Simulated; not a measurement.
# Bi2O4ISm, PBE: a self-consistent calculation at fixed positions

Program: an electronic-structure code (development build), plane waves with its own PAW datasets. The cell matches entry 1526539 of the Crystallography Open Database, at 1.015 times its volume per atom.

## Input

Lengths are in Å, energies in eV and positions fractional. Keys for the starting density, mixing and convergence are left out.

```yaml
crystal:
  lattice:
    - [3.95771312, 0.0, 0.0]
    - [0.0, 3.95771312, 0.0]
    - [0.0, 0.0, 9.64330171]
  atoms:
    - { symbol: Bi, position: [0.5, 0.5, 0.7386] }
    - { symbol: Bi, position: [0.5, 0.5, 0.2614] }
    - { symbol: O, position: [0.5, 0.0, 0.855] }
    - { symbol: O, position: [0.0, 0.5, 0.855] }
    - { symbol: O, position: [0.5, 0.0, 0.145] }
    - { symbol: O, position: [0.0, 0.5, 0.145] }
    - { symbol: I, position: [0.0, 0.0, 0.5] }
    - { symbol: Sm, position: [0.0, 0.0, 0.0] }
kpoints:
  mp_grid: { grid: [5, 5, 2], shift: [0.0, 0.0, 0.0] }
magnetization:
  spin_polarized: true
scf:
  occupations: { method: fermi_dirac, width: 0.0339 }
hamiltonian:
  pseudopotentials: { kind: paw }
  xc: pbe
basis:
  ecutwfc: 420
```

## Result

- Free energy: -42824.4507 eV per cell, -5353.0563 eV per atom (its zero depends on the PAW datasets)
- Energy extrapolated to zero smearing: -42824.4395 eV per cell
- Valence electrons: 87
- k-points at the start of the run: 12
- Spin: collinear
- Total spin moment of the cell: about 5.0 μB

Electrons near each atom are the smooth valence density's integral over a sphere (radii in Å: Bi 1.40, O 0.95, I 1.40, Sm 1.40). The spheres may overlap, only waves up to 11 Å⁻¹ are summed, and the values aren't ionic charges. The spin moments are the program's own, from other spheres that don't overlap.

| Atom | Electrons | Spin moment, μB |
|---|---|---|
| Bi 1 | 12.67 | 0.00 |
| Bi 2 | 12.67 | 0.00 |
| O 3 | 5.66 | -0.04 |
| O 4 | 5.66 | -0.04 |
| O 5 | 5.66 | -0.04 |
| O 6 | 5.66 | -0.04 |
| I 7 | 15.12 | 0.00 |
| Sm 8 | 13.71 | 4.97 |

Long-wave Fourier components of the smooth valence density, as its integral over the cell times exp(-iG·r), in electrons:

| h k l | d, Å | Re | Im |
|---|---|---|---|
| 0 0 1 | 9.643 | 11.2 | 0.00 |
| 0 0 2 | 4.822 | -1.79 | 0.00 |
| 0 1 0 | 3.958 | 3.48 | 0.00 |
| 1 0 0 | 3.958 | 3.48 | 0.00 |
| 0 1 1 | 3.661 | -0.05 | 0.00 |
| 0 1 -1 | 3.661 | -0.05 | 0.00 |
| 1 0 1 | 3.661 | -0.05 | 0.00 |
| 1 0 -1 | 3.661 | -0.05 | 0.00 |
| 0 0 3 | 3.214 | -15.2 | 0.00 |
| 0 1 2 | 3.059 | 35.0 | 0.00 |
| 0 1 -2 | 3.059 | 35.0 | 0.00 |
| 1 0 2 | 3.059 | 35.0 | 0.00 |
| 1 0 -2 | 3.059 | 35.0 | 0.00 |
| 1 1 0 | 2.799 | 14.8 | 0.00 |

This state isn't known to be the ground state. An open f shell has many self-consistent states, and a run often ends in a higher one.
